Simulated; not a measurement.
# N2Au2Ca6, r2SCAN: a self-consistent calculation at fixed positions

Program: an electronic-structure code (development build), plane waves with its own PAW datasets. The cell is a slab in vacuum. It was generated, and needn't be a real material.

## Input

Lengths are in Å, energies in eV and positions fractional. Keys for the starting density, mixing and convergence are left out.

```yaml
crystal:
  lattice:
    - [4.872812, 0.0, 0.0]
    - [0.027252, -4.843749, 0.0]
    - [0.0, 0.0, 22.97702725]
  atoms:
    - { symbol: "N", position: [0.500942, 0.505298, 0.34263348] }
    - { symbol: "N", position: [0.478879, 0.493661, 0.55194369] }
    - { symbol: Au, position: [0.020476, 0.005496, 0.44465196] }
    - { symbol: Au, position: [0.003628, 0.011241, 0.66129926] }
    - { symbol: Ca, position: [0.501215, 0.495275, 0.44840932] }
    - { symbol: Ca, position: [0.496284, 0.499062, 0.65662363] }
    - { symbol: Ca, position: [0.511637, 0.992712, 0.33870074] }
    - { symbol: Ca, position: [0.488645, 0.99295, 0.55441322] }
    - { symbol: Ca, position: [0.010189, 0.484617, 0.33956707] }
    - { symbol: Ca, position: [0.01489, 0.490252, 0.54735462] }
kpoints:
  mp_grid: { grid: [4, 4, 1], shift: [0.0, 0.0, 0.0] }
magnetization:
  spin_polarized: false
scf:
  occupations: { method: fermi_dirac }
hamiltonian:
  pseudopotentials: { kind: paw }
  xc: r2scan
basis:
  ecutwfc: 500
efield:
  axis: 3
  dipole_correction: true
```

## Result

- Free energy: -38032.6972 eV per cell, -3803.2697 eV per atom (its zero depends on the PAW datasets)
- Energy extrapolated to zero smearing: -38032.5877 eV per cell
- Valence electrons: 108
- k-points at the start of the run: 10
- Spin: not polarised

Electrons near each atom are the smooth valence density's integral over a sphere (radii in Å: N 1.02, Au 1.40, Ca 1.40). The spheres may overlap, only waves up to 11 Å⁻¹ are summed, and the values aren't ionic charges.

| Atom | Electrons |
|---|---|
| N 1 | 4.71 |
| N 2 | 4.82 |
| Au 3 | 17.77 |
| Au 4 | 17.74 |
| Ca 5 | 8.51 |
| Ca 6 | 8.38 |
| Ca 7 | 8.48 |
| Ca 8 | 8.50 |
| Ca 9 | 8.47 |
| Ca 10 | 8.53 |

Long-wave Fourier components of the smooth valence density, as the integral over the cell of the density times exp(-iG·r), in electrons:

| h k l | d, Å | Re | Im |
|---|---|---|---|
| 0 0 1 | 22.977 | -79.2 | 1.55 |
| 0 0 2 | 11.489 | 18.9 | -0.36 |
| 0 0 3 | 7.659 | 21.9 | -3.43 |
| 0 0 4 | 5.744 | -18.4 | 6.73 |
| 1 0 0 | 4.873 | 7.01 | -4.32 |
| 0 1 0 | 4.844 | 7.10 | -2.47 |
| 1 0 1 | 4.767 | -4.40 | 10.3 |
| 1 0 -1 | 4.767 | -5.30 | -2.56 |
| 0 1 1 | 4.740 | -4.02 | 8.67 |
| 0 1 -1 | 4.740 | -5.28 | -5.16 |
| 0 0 5 | 4.595 | -9.10 | -6.52 |
| 1 0 2 | 4.486 | 0.17 | -5.36 |
| 1 0 -2 | 4.486 | 0.98 | -0.12 |
| 0 1 2 | 4.463 | -0.78 | -3.86 |

This state isn't known to be the ground state.
